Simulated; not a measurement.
# Tl3S3Pt, r2SCAN: a self-consistent calculation at fixed positions

Program: an electronic-structure code (development build), plane waves with its own PAW datasets. The cell is a known structure type with other elements put in, at an estimated volume. It was generated, and needn't be a real material.

## Input

Lengths are in Å, energies in eV and positions fractional. Keys for the starting density, mixing and convergence are left out.

```yaml
crystal:
  lattice:
    - [4.738032, 2.735501, 2.27029]
    - [-4.738032, 2.735501, 2.27029]
    - [0.0, -5.471011, 2.27029]
  atoms:
    - { symbol: Tl, position: [0.2052, 0.2052, 0.5896] }
    - { symbol: Tl, position: [0.5896, 0.2052, 0.2052] }
    - { symbol: Tl, position: [0.2052, 0.5896, 0.2052] }
    - { symbol: S, position: [0.6532, 0.6532, 0.0376] }
    - { symbol: S, position: [0.0376, 0.6532, 0.6532] }
    - { symbol: S, position: [0.6532, 0.0376, 0.6532] }
    - { symbol: Pt, position: [0.745, 0.745, 0.745] }
kpoints:
  mp_grid: { grid: [4, 4, 4], shift: [0.5, 0.5, 0.5] }
magnetization:
  spin_polarized: false
scf:
  occupations: { method: cold, width: 0.038 }
  lower_state_search: "off"
hamiltonian:
  pseudopotentials: { kind: paw }
  xc: r2scan
basis:
  ecutwfc: 500
```

## Result

- Free energy: -49630.6263 eV per cell, -7090.0895 eV per atom (its zero depends on the PAW datasets)
- Energy extrapolated to zero smearing: -49630.6267 eV per cell
- Valence electrons: 75
- k-points at the start of the run: 10
- Spin: not polarised

Electrons near each atom are the smooth valence density's integral over a sphere (radii in Å: Tl 1.40, S 1.32, Pt 1.40). The spheres may overlap, only waves up to 11 Å⁻¹ are summed, and the values aren't ionic charges.

| Atom | Electrons |
|---|---|
| Tl 1 | 11.18 |
| Tl 2 | 11.18 |
| Tl 3 | 11.18 |
| S 4 | 5.51 |
| S 5 | 5.51 |
| S 6 | 5.51 |
| Pt 7 | 17.57 |

Long-wave Fourier components of the smooth valence density, as its integral over the cell times exp(-iG·r), in electrons:

| h k l | d, Å | Re | Im |
|---|---|---|---|
| 0 0 1 | 5.241 | -4.23 | 7.34 |
| 1 0 0 | 5.241 | -4.23 | 7.34 |
| 0 1 0 | 5.241 | -4.23 | 7.34 |
| 1 0 -1 | 4.738 | 7.42 | 0.00 |
| 0 1 -1 | 4.738 | 7.42 | 0.00 |
| 1 -1 0 | 4.738 | 7.42 | 0.00 |
| 1 1 -1 | 3.515 | -4.49 | 23.2 |
| 1 -1 1 | 3.515 | -4.49 | 23.2 |
| 1 -1 -1 | 3.515 | -4.49 | -23.2 |
| 1 0 1 | 3.145 | -16.3 | 11.9 |
| 0 1 1 | 3.145 | -16.3 | 11.9 |
| 1 1 0 | 3.145 | -16.3 | 11.9 |
| 0 1 -2 | 2.823 | 7.02 | -9.44 |
| 1 0 -2 | 2.823 | 7.02 | -9.44 |

This state isn't known to be the ground state.
